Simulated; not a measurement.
# Ba2Au4S4, PBE: a self-consistent calculation at fixed positions

Program: an electronic-structure code (development build), plane waves with its own PAW datasets. The cell is strained, with displaced atoms. It was generated, and needn't be a real material.

## Input

Lengths are in Å, energies in eV and positions fractional. Keys for the starting density, mixing and convergence are left out.

```yaml
crystal:
  lattice:
    - [-0.047876, 6.256665, 0.011094]
    - [6.246255, -0.047876, -0.063576]
    - [3.162804, 3.093294, -6.291697]
  atoms:
    - { symbol: Ba, position: [0.368008, 0.629268, 0.786098] }
    - { symbol: Ba, position: [0.591033, 0.364156, 0.268102] }
    - { symbol: Au, position: [0.977877, 0.501205, 0.504514] }
    - { symbol: Au, position: [0.532216, 0.010892, 0.98471] }
    - { symbol: Au, position: [0.992753, 0.978958, 0.488145] }
    - { symbol: Au, position: [0.013209, 0.996833, 0.99382] }
    - { symbol: S, position: [0.132516, 0.394177, 0.217545] }
    - { symbol: S, position: [0.362047, 0.113932, 0.758202] }
    - { symbol: S, position: [0.861532, 0.617067, 0.7483] }
    - { symbol: S, position: [0.657773, 0.905646, 0.238263] }
kpoints:
  mp_grid: { grid: [3, 3, 3], shift: [0.5, 0.5, 0.0] }
magnetization:
  spin_polarized: false
scf:
  occupations: { method: fermi_dirac }
  lower_state_search: "off"
hamiltonian:
  pseudopotentials: { kind: paw }
  xc: pbe
basis:
  ecutwfc: 420
```

## Result

- Free energy: -68112.0704 eV per cell, -6811.2070 eV per atom (its zero depends on the PAW datasets)
- Energy extrapolated to zero smearing: -68112.0704 eV per cell
- Valence electrons: 120
- k-points at the start of the run: 14
- Spin: not polarised

Electrons near each atom are the smooth valence density's integral over a sphere (radii in Å: Ba 1.40, Au 1.40, S 1.32). The spheres may overlap, only waves up to 11 Å⁻¹ are summed, and the values aren't ionic charges.

| Atom | Electrons |
|---|---|
| Ba 1 | 7.44 |
| Ba 2 | 7.38 |
| Au 3 | 18.03 |
| Au 4 | 18.05 |
| Au 5 | 18.03 |
| Au 6 | 18.36 |
| S 7 | 5.51 |
| S 8 | 5.92 |
| S 9 | 5.85 |
| S 10 | 5.80 |

Long-wave Fourier components of the smooth valence density, as its integral over the cell times exp(-iG·r), in electrons:

| h k l | d, Å | Re | Im |
|---|---|---|---|
| 0 0 1 | 6.264 | 2.40 | 1.48 |
| 0 1 1 | 5.635 | 21.8 | -1.72 |
| 1 0 0 | 5.604 | 22.8 | 4.01 |
| 1 0 1 | 5.590 | -23.3 | -4.33 |
| 0 1 0 | 5.544 | 23.4 | 1.10 |
| 1 -1 0 | 4.454 | 0.50 | -2.95 |
| 1 1 1 | 4.386 | 4.94 | -0.11 |
| 1 -1 -1 | 3.659 | -4.71 | 8.73 |
| 1 1 2 | 3.613 | 4.04 | 6.96 |
| 1 -1 1 | 3.601 | 4.27 | 3.18 |
| 1 1 0 | 3.573 | -3.89 | 5.61 |
| 0 1 2 | 3.505 | 29.8 | 6.71 |
| 1 0 -1 | 3.479 | -31.3 | -1.45 |
| 1 0 2 | 3.468 | 32.4 | 0.76 |

This state isn't known to be the ground state.
